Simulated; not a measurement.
# Yb2O2P, PBE: a self-consistent calculation at fixed positions

Program: an electronic-structure code (development build), plane waves with its own PAW datasets. The system is an isolated atom, molecule or cluster in a periodic box.

## Input

Lengths are in Å, energies in eV and positions fractional. Keys for the starting density, mixing and convergence are left out.

```yaml
crystal:
  lattice:
    - [14.044597, 0.0, 0.0]
    - [0.0, 14.197826, 0.0]
    - [0.0, 0.0, 15.537378]
  atoms:
    - { symbol: Yb, position: [0.476239733, 0.406844401, 0.430709272], spin: 1 }
    - { symbol: Yb, position: [0.411283152, 0.544121187, 0.628231618], spin: 1 }
    - { symbol: O, position: [0.501618696, 0.548959712, 0.511546999] }
    - { symbol: O, position: [0.588716848, 0.512484594, 0.371768382] }
    - { symbol: P, position: [0.583804579, 0.593155599, 0.449415423] }
kpoints:
  mp_grid: { grid: [1, 1, 1], shift: [0.0, 0.0, 0.0] }
magnetization:
  spin_polarized: true
scf:
  occupations: { method: fermi_dirac }
hamiltonian:
  pseudopotentials: { kind: paw }
  xc: pbe
basis:
  ecutwfc: 420
```

## Result

- Free energy: -29479.1888 eV per cell, -5895.8378 eV per atom (its zero depends on the PAW datasets)
- Energy extrapolated to zero smearing: -29479.0615 eV per cell
- Valence electrons: 65
- k-points at the start of the run: 1
- Spin: collinear
- Total spin moment of the cell: about 1.1 μB

Electrons near each atom are the smooth valence density's integral over a sphere (radii in Å: Yb 1.40, O 0.95, P 1.39). The spheres may overlap, only waves up to 11 Å⁻¹ are summed, and the values aren't ionic charges. The spin moments are the program's own, from other spheres that don't overlap.

| Atom | Electrons | Spin moment, μB |
|---|---|---|
| Yb 1 | 22.00 | 0.02 |
| Yb 2 | 22.01 | -0.01 |
| O 3 | 5.81 | 0.04 |
| O 4 | 5.68 | 0.07 |
| P 5 | 5.84 | 0.07 |

Long-wave Fourier components of the smooth valence density, as its integral over the cell times exp(-iG·r), in electrons:

| h k l | d, Å | Re | Im |
|---|---|---|---|
| 0 0 1 | 15.537 | -52.2 | 1.60 |
| 0 1 0 | 14.198 | -57.6 | -1.54 |
| 1 0 0 | 14.045 | -58.0 | -10.1 |
| 0 1 1 | 10.481 | 37.2 | -0.15 |
| 0 1 -1 | 10.481 | 54.7 | 5.33 |
| 1 0 1 | 10.419 | 57.5 | 7.02 |
| 1 0 -1 | 10.419 | 36.7 | 7.11 |
| 1 1 0 | 9.985 | 51.2 | 12.0 |
| 1 -1 0 | 9.985 | 51.5 | 6.53 |
| 1 1 1 | 8.400 | -42.5 | -5.07 |
| 1 1 -1 | 8.400 | -38.6 | -14.8 |
| 1 -1 1 | 8.400 | -60.1 | -5.44 |
| 1 -1 -1 | 8.400 | -24.3 | -0.64 |
| 0 0 2 | 7.769 | 22.3 | 2.22 |

This state isn't known to be the ground state.
